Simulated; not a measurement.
# Ir2BaIn9As, r2SCAN: a self-consistent calculation at fixed positions

Program: an electronic-structure code (development build), plane waves with its own PAW datasets. The cell is a crystal's, with a point defect. It was generated, and needn't be a real material.

## Input

Lengths are in Å, energies in eV and positions fractional. Keys for the starting density, mixing and convergence are left out.

```yaml
crystal:
  lattice:
    - [4.361698, 7.989607, 0.208683]
    - [-4.912665, 8.307708, 0.004291]
    - [0.098554, 0.059289, 4.217959]
  atoms:
    - { symbol: Ir, position: [0.668347, 0.66707, 0.993295] }
    - { symbol: Ir, position: [0.346319, 0.328076, 0.996313] }
    - { symbol: Ba, position: [0.990381, 0.997903, 0.005538] }
    - { symbol: In, position: [0.413815, 0.791166, 0.510513] }
    - { symbol: In, position: [0.203763, 0.217689, 0.513177] }
    - { symbol: In, position: [0.797889, 0.413585, 0.482623] }
    - { symbol: In, position: [0.590226, 0.20181, 0.507497] }
    - { symbol: In, position: [0.791705, 0.804082, 0.510528] }
    - { symbol: In, position: [0.203981, 0.579128, 0.486999] }
    - { symbol: In, position: [0.000911, 0.496573, 0.985093] }
    - { symbol: In, position: [0.502127, 0.49344, 0.994558] }
    - { symbol: In, position: [0.494843, 0.998321, 0.993176] }
    - { symbol: As, position: [0.191826, 0.602742, 0.012625] }
kpoints:
  mp_grid: { grid: [3, 2, 4], shift: [0.5, 0.5, 0.0] }
magnetization:
  spin_polarized: false
scf:
  occupations: { method: fermi_dirac }
  lower_state_search: "off"
hamiltonian:
  pseudopotentials: { kind: paw }
  xc: r2scan
basis:
  ecutwfc: 500
```

## Result

- Free energy: -85229.9171 eV per cell, -6556.1475 eV per atom (its zero depends on the PAW datasets)
- Energy extrapolated to zero smearing: -85229.8284 eV per cell
- Valence electrons: 176
- k-points at the start of the run: 12
- Spin: not polarised

Electrons near each atom are the smooth valence density's integral over a sphere (radii in Å: Ir 1.40, Ba 1.40, In 1.40, As 1.40). The spheres may overlap, only waves up to 11 Å⁻¹ are summed, and the values aren't ionic charges.

| Atom | Electrons |
|---|---|
| Ir 1 | 15.94 |
| Ir 2 | 16.29 |
| Ba 3 | 7.32 |
| In 4 | 11.42 |
| In 5 | 11.42 |
| In 6 | 11.40 |
| In 7 | 11.45 |
| In 8 | 11.42 |
| In 9 | 12.28 |
| In 10 | 11.71 |
| In 11 | 11.65 |
| In 12 | 11.48 |
| As 13 | 15.57 |

Long-wave Fourier components of the smooth valence density, as its integral over the cell times exp(-iG·r), in electrons:

| h k l | d, Å | Re | Im |
|---|---|---|---|
| 0 1 0 | 8.290 | -37.8 | 7.00 |
| 1 1 0 | 8.132 | -23.5 | 15.4 |
| 1 0 0 | 7.813 | -22.0 | -11.7 |
| 1 2 0 | 4.825 | 5.15 | -6.33 |
| 1 -1 0 | 4.625 | 2.73 | 7.22 |
| 2 1 0 | 4.543 | 25.3 | 1.13 |
| 0 0 1 | 4.213 | 14.4 | 2.01 |
| 0 2 0 | 4.145 | 0.55 | -8.40 |
| 2 2 0 | 4.066 | -14.7 | 7.73 |
| 2 0 0 | 3.906 | -9.86 | -6.38 |
| 0 1 -1 | 3.798 | -19.7 | 5.45 |
| 1 0 1 | 3.795 | -8.45 | -12.1 |
| 1 1 1 | 3.787 | -5.30 | 7.58 |
| 0 1 1 | 3.716 | -19.2 | 8.40 |

This state isn't known to be the ground state.
